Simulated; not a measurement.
# As2Mg2Na2, PBE: a self-consistent calculation at fixed positions

Program: an electronic-structure code (development build), plane waves with its own PAW datasets. The cell matches entry 8103917 of the Crystallography Open Database, at 1.029 times its volume per atom.

## Input

Lengths are in Å, energies in eV and positions fractional. Keys for the starting density, mixing and convergence are left out.

```yaml
crystal:
  lattice:
    - [4.459781, 0.0, 0.0]
    - [0.0, 4.459781, 0.0]
    - [0.0, 0.0, 7.199058]
  atoms:
    - { symbol: As, position: [0.25, 0.25, 0.21441] }
    - { symbol: As, position: [0.75, 0.75, 0.78559] }
    - { symbol: Mg, position: [0.75, 0.25, 0.0] }
    - { symbol: Mg, position: [0.25, 0.75, 0.0] }
    - { symbol: Na, position: [0.25, 0.25, 0.63048] }
    - { symbol: Na, position: [0.75, 0.75, 0.36952] }
kpoints:
  mp_grid: { grid: [4, 4, 3], shift: [0.0, 0.0, 0.5] }
magnetization:
  spin_polarized: false
scf:
  occupations: { method: fermi_dirac }
  lower_state_search: "off"
hamiltonian:
  pseudopotentials: { kind: paw }
  xc: pbe
basis:
  ecutwfc: 420
```

## Result

- Free energy: -16536.5111 eV per cell, -2756.0852 eV per atom (its zero depends on the PAW datasets)
- Energy extrapolated to zero smearing: -16536.5109 eV per cell
- Valence electrons: 68
- k-points at the start of the run: 12
- Spin: not polarised

Electrons near each atom are the smooth valence density's integral over a sphere (radii in Å: As 1.40, Mg 1.40, Na 1.40). The spheres may overlap, only waves up to 11 Å⁻¹ are summed, and the values aren't ionic charges.

| Atom | Electrons |
|---|---|
| As 1 | 14.11 |
| As 2 | 14.11 |
| Mg 3 | 9.00 |
| Mg 4 | 9.00 |
| Na 5 | 8.20 |
| Na 6 | 8.20 |

Long-wave Fourier components of the smooth valence density, as its integral over the cell times exp(-iG·r), in electrons:

| h k l | d, Å | Re | Im |
|---|---|---|---|
| 0 0 1 | 7.199 | 13.2 | 0.00 |
| 0 1 1 | 3.791 | -12.1 | 0.00 |
| 0 1 -1 | 3.791 | 12.1 | 0.00 |
| 1 0 1 | 3.791 | -12.1 | 0.00 |
| 1 0 -1 | 3.791 | 12.1 | 0.00 |
| 0 0 2 | 3.599 | -6.11 | 0.00 |
| 1 1 0 | 3.154 | -20.0 | 0.00 |
| 1 -1 0 | 3.154 | 20.0 | 0.00 |
| 1 1 1 | 2.889 | 18.5 | 0.00 |
| 1 1 -1 | 2.889 | 18.5 | 0.00 |
| 1 -1 1 | 2.889 | -18.5 | 0.00 |
| 1 -1 -1 | 2.889 | -18.5 | 0.00 |
| 0 1 2 | 2.801 | -21.2 | 0.00 |
| 0 1 -2 | 2.801 | 21.2 | 0.00 |

This state isn't known to be the ground state.
